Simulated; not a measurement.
# Mg4Tl4, a composed functional: a self-consistent calculation at fixed positions

Program: an electronic-structure code (development build), plane waves with its own PAW datasets. The cell is strained, with displaced atoms. It was generated, and needn't be a real material.

## Input

Lengths are in Å, energies in eV and positions fractional. Keys for the starting density, mixing and convergence are left out.

```yaml
crystal:
  lattice:
    - [6.816057, 3.52498, 0.052114]
    - [-0.017053, 7.084066, 0.074105]
    - [0.007531, 0.037052, 3.597044]
  atoms:
    - { symbol: Mg, position: [6.9e-05, 0.975991, 0.946088] }
    - { symbol: Mg, position: [0.021807, 0.522267, 0.011695] }
    - { symbol: Mg, position: [0.505321, 0.26034, 0.021027] }
    - { symbol: Mg, position: [0.476975, 0.762067, 0.029524] }
    - { symbol: Tl, position: [0.24989, 0.145829, 0.495702] }
    - { symbol: Tl, position: [0.284638, 0.625529, 0.518421] }
    - { symbol: Tl, position: [0.735158, 0.361688, 0.489304] }
    - { symbol: Tl, position: [0.750465, 0.860019, 0.475374] }
kpoints:
  mp_grid: { grid: [3, 3, 5], shift: [0.0, 0.5, 0.0] }
magnetization:
  spin_polarized: false
scf:
  occupations: { method: fermi_dirac }
  lower_state_search: "off"
hamiltonian:
  pseudopotentials: { kind: paw }
  xc: { exchange: r2scan, correlation: pbe }
basis:
  ecutwfc: 500
```

## Result

- Free energy: -53531.7583 eV per cell, -6691.4698 eV per atom (its zero depends on the PAW datasets)
- Energy extrapolated to zero smearing: -53531.7061 eV per cell
- Valence electrons: 92
- k-points at the start of the run: 23
- Spin: not polarised

Electrons near each atom are the smooth valence density's integral over a sphere (radii in Å: Mg 1.40, Tl 1.40). The spheres may overlap, only waves up to 11 Å⁻¹ are summed, and the values aren't ionic charges.

| Atom | Electrons |
|---|---|
| Mg 1 | 8.86 |
| Mg 2 | 8.86 |
| Mg 3 | 8.96 |
| Mg 4 | 8.94 |
| Tl 5 | 11.41 |
| Tl 6 | 11.52 |
| Tl 7 | 11.41 |
| Tl 8 | 11.42 |

Long-wave Fourier components of the smooth valence density, as its integral over the cell times exp(-iG·r), in electrons:

| h k l | d, Å | Re | Im |
|---|---|---|---|
| 1 0 0 | 6.824 | -3.45 | -2.04 |
| 0 1 0 | 6.300 | -1.08 | 1.75 |
| 1 1 0 | 6.274 | 2.90 | 3.72 |
| 1 -1 0 | 3.837 | 1.25 | -0.05 |
| 2 1 0 | 3.819 | -5.74 | 3.82 |
| 0 0 1 | 3.596 | -3.05 | -1.55 |
| 1 2 0 | 3.541 | -2.54 | -1.79 |
| 2 0 0 | 3.412 | -1.56 | 1.52 |
| 1 0 1 | 3.187 | 4.03 | 2.18 |
| 1 0 -1 | 3.176 | -0.06 | -5.92 |
| 0 2 0 | 3.150 | -5.09 | 2.22 |
| 1 1 1 | 3.148 | -0.47 | 7.22 |
| 0 1 1 | 3.146 | 0.26 | 4.36 |
| 2 2 0 | 3.137 | 7.61 | -1.61 |

This state isn't known to be the ground state.
